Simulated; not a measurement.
# K2In2Te4, a composed functional: a self-consistent calculation at fixed positions

Program: an electronic-structure code (development build), plane waves with its own PAW datasets. The cell is strained, with displaced atoms. It was generated, and needn't be a real material.

## Input

Lengths are in Å, energies in eV and positions fractional. Keys for the starting density, mixing and convergence are left out.

```yaml
crystal:
  lattice:
    - [-4.323073, 4.27407, 3.706142]
    - [4.394076, -4.329741, 3.855094]
    - [4.399616, 4.406283, -3.771604]
  atoms:
    - { symbol: K, position: [0.323969, 0.258411, 0.023286] }
    - { symbol: K, position: [0.672936, 0.728308, 0.018041] }
    - { symbol: In, position: [0.773565, 0.240649, 0.508807] }
    - { symbol: In, position: [0.226551, 0.709678, 0.475868] }
    - { symbol: Te, position: [0.21098, 0.32963, 0.49] }
    - { symbol: Te, position: [0.32189, 0.794043, 0.169835] }
    - { symbol: Te, position: [0.822548, 0.686361, 0.531291] }
    - { symbol: Te, position: [0.651904, 0.158507, 0.8688] }
kpoints:
  mp_grid: { grid: [3, 3, 3], shift: [0.0, 0.5, 0.0] }
magnetization:
  spin_polarized: false
scf:
  occupations: { method: fermi_dirac }
  lower_state_search: "off"
hamiltonian:
  pseudopotentials: { kind: paw }
  xc:
    exchange: { pbe: { weight: 1.0, kappa: 0.916, mu: 0.1554 } }
    correlation: lyp
basis:
  ecutwfc: 420
```

## Result

- Free energy: -41809.1637 eV per cell, -5226.1455 eV per atom (its zero depends on the PAW datasets)
- Energy extrapolated to zero smearing: -41809.1605 eV per cell
- Valence electrons: 108
- k-points at the start of the run: 14
- Spin: not polarised

Electrons near each atom are the smooth valence density's integral over a sphere (radii in Å: K 1.40, In 1.40, Te 1.40). The spheres may overlap, only waves up to 11 Å⁻¹ are summed, and the values aren't ionic charges.

| Atom | Electrons |
|---|---|
| K 1 | 7.85 |
| K 2 | 7.84 |
| In 3 | 11.29 |
| In 4 | 11.46 |
| Te 5 | 14.13 |
| Te 6 | 14.18 |
| Te 7 | 14.08 |
| Te 8 | 14.10 |

Long-wave Fourier components of the smooth valence density, as the integral over the cell of the density times exp(-iG·r), in electrons:

| h k l | d, Å | Re | Im |
|---|---|---|---|
| 0 0 1 | 6.232 | -18.5 | -3.09 |
| 1 -1 0 | 6.122 | -16.2 | 3.74 |
| 0 1 0 | 5.787 | -4.16 | 1.89 |
| 0 1 -1 | 5.744 | 0.62 | -3.65 |
| 1 0 -1 | 5.679 | -2.65 | 1.60 |
| 1 0 0 | 5.658 | -8.01 | -2.14 |
| 1 -1 -1 | 4.396 | -4.37 | -3.79 |
| 1 -1 1 | 4.339 | 4.64 | -0.01 |
| 1 1 -1 | 3.780 | 15.5 | 2.13 |
| 0 1 1 | 3.515 | 29.8 | 0.58 |
| 1 -2 0 | 3.495 | -22.8 | 1.06 |
| 0 1 -2 | 3.486 | -32.1 | -9.34 |
| 1 0 -2 | 3.486 | 16.1 | 5.50 |
| 1 0 1 | 3.472 | -40.2 | 2.97 |

This state isn't known to be the ground state.
